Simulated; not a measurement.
# Li6NCd3, PBEsol: a self-consistent calculation at fixed positions

Program: an electronic-structure code (development build), plane waves with its own PAW datasets. The cell is disordered. It was generated, and needn't be a real material.

## Input

Lengths are in Å, energies in eV and positions fractional. Keys for the starting density, mixing and convergence are left out.

```yaml
crystal:
  lattice:
    - [5.079912, -0.040052, -0.130778]
    - [-1.137993, 5.223151, -0.445721]
    - [-0.088989, 0.356765, 6.144102]
  atoms:
    - { symbol: Li, position: [0.869273, 0.230667, 0.841831] }
    - { symbol: Li, position: [0.440868, 0.87407, 0.42881] }
    - { symbol: Li, position: [0.680533, 0.856742, 0.077854] }
    - { symbol: Li, position: [0.800129, 0.767257, 0.683592] }
    - { symbol: Li, position: [0.553093, 0.356271, 0.469445] }
    - { symbol: Li, position: [0.291761, 0.907638, 0.817556] }
    - { symbol: "N", position: [0.796697, 0.510995, 0.197126] }
    - { symbol: Cd, position: [0.076211, 0.462278, 0.494524] }
    - { symbol: Cd, position: [0.170596, 0.130445, 0.177749] }
    - { symbol: Cd, position: [0.399091, 0.446673, 0.862806] }
kpoints:
  mp_grid: { grid: [4, 4, 3], shift: [0.0, 0.0, 0.5] }
magnetization:
  spin_polarized: false
scf:
  occupations: { method: gaussian, width: 0.0823 }
  lower_state_search: "off"
hamiltonian:
  pseudopotentials: { kind: paw }
  xc: pbesol
basis:
  ecutwfc: 420
```

## Result

- Free energy: -26145.7180 eV per cell, -2614.5718 eV per atom (its zero depends on the PAW datasets)
- Energy extrapolated to zero smearing: -26145.7122 eV per cell
- Valence electrons: 83
- k-points at the start of the run: 26
- Spin: not polarised

Electrons near each atom are the smooth valence density's integral over a sphere (radii in Å: Li 1.40, N 1.02, Cd 1.40). The spheres may overlap, only waves up to 11 Å⁻¹ are summed, and the values aren't ionic charges.

| Atom | Electrons |
|---|---|
| Li 1 | 2.81 |
| Li 2 | 2.67 |
| Li 3 | 2.81 |
| Li 4 | 2.73 |
| Li 5 | 3.02 |
| Li 6 | 2.79 |
| N 7 | 4.39 |
| Cd 8 | 18.91 |
| Cd 9 | 18.83 |
| Cd 10 | 18.85 |

Long-wave Fourier components of the smooth valence density, as its integral over the cell times exp(-iG·r), in electrons:

| h k l | d, Å | Re | Im |
|---|---|---|---|
| 0 0 1 | 6.147 | 2.03 | -3.47 |
| 0 1 0 | 5.233 | -21.6 | -19.1 |
| 1 0 0 | 4.955 | 7.13 | -24.9 |
| 1 -1 0 | 4.070 | 16.5 | 7.47 |
| 0 1 -1 | 4.051 | 17.4 | 11.2 |
| 1 0 -1 | 3.949 | -12.6 | 12.3 |
| 0 1 1 | 3.921 | 4.54 | -19.6 |
| 1 0 1 | 3.772 | -17.2 | -17.3 |
| 1 -1 -1 | 3.413 | 34.3 | -4.94 |
| 1 -1 1 | 3.374 | 16.8 | -7.79 |
| 1 1 0 | 3.259 | -12.0 | -4.22 |
| 0 0 2 | 3.073 | 1.10 | 3.81 |
| 1 1 -1 | 2.943 | 35.6 | -15.3 |
| 1 1 1 | 2.820 | -5.95 | 8.39 |

This state isn't known to be the ground state.
